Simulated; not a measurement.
# Pd2Ta, PBE: a self-consistent calculation at fixed positions

Program: an electronic-structure code (development build), plane waves with its own PAW datasets. The cell is strained, with displaced atoms. It was generated, and needn't be a real material.

## Input

Lengths are in Å, energies in eV and positions fractional. Keys for the starting density, mixing and convergence are left out.

```yaml
crystal:
  lattice:
    - [0.015827, -0.031985, 3.904386]
    - [2.978927, -0.016203, 0.012094]
    - [1.45806, 4.276905, -1.981579]
  atoms:
    - { symbol: Pd, position: [0.296025, 0.788485, 0.662953] }
    - { symbol: Pd, position: [0.684852, 0.333429, 0.296127] }
    - { symbol: Ta, position: [0.004745, 0.97441, 0.015567] }
kpoints:
  mp_grid: { grid: [5, 6, 4], shift: [0.5, 0.0, 0.0] }
magnetization:
  spin_polarized: false
scf:
  occupations: { method: fermi_dirac }
  lower_state_search: "off"
hamiltonian:
  pseudopotentials: { kind: paw }
  xc: pbe
basis:
  ecutwfc: 420
```

## Result

- Free energy: -23878.6505 eV per cell, -7959.5502 eV per atom (its zero depends on the PAW datasets)
- Energy extrapolated to zero smearing: -23878.6190 eV per cell
- Valence electrons: 49
- k-points at the start of the run: 62
- Spin: not polarised

Electrons near each atom are the smooth valence density's integral over a sphere (radii in Å: Pd 1.40, Ta 1.40). The spheres may overlap, only waves up to 11 Å⁻¹ are summed, and the values aren't ionic charges.

| Atom | Electrons |
|---|---|
| Pd 1 | 17.46 |
| Pd 2 | 17.53 |
| Ta 3 | 11.14 |

Long-wave Fourier components of the smooth valence density, as the integral over the cell of the density times exp(-iG·r), in electrons:

| h k l | d, Å | Re | Im |
|---|---|---|---|
| 0 0 1 | 4.268 | -2.61 | -2.37 |
| 1 0 -1 | 3.572 | -11.1 | 1.84 |
| 1 0 0 | 3.528 | -1.19 | -0.77 |
| 0 1 0 | 2.822 | 3.02 | 2.14 |
| 0 1 1 | 2.803 | -12.1 | 5.07 |
| 1 1 0 | 2.377 | 21.8 | -5.14 |
| 1 -1 -1 | 2.359 | 18.3 | 4.06 |
| 1 0 -2 | 2.318 | 20.7 | -2.51 |
| 1 0 1 | 2.282 | 21.7 | 2.73 |
| 0 0 2 | 2.134 | -6.67 | -3.59 |
| 1 1 -1 | 2.094 | -4.62 | 4.88 |
| 0 1 -1 | 2.069 | 16.6 | -6.36 |
| 1 -1 -2 | 2.066 | 7.30 | 0.70 |
| 1 -1 0 | 2.063 | -8.67 | -6.54 |

This state isn't known to be the ground state.
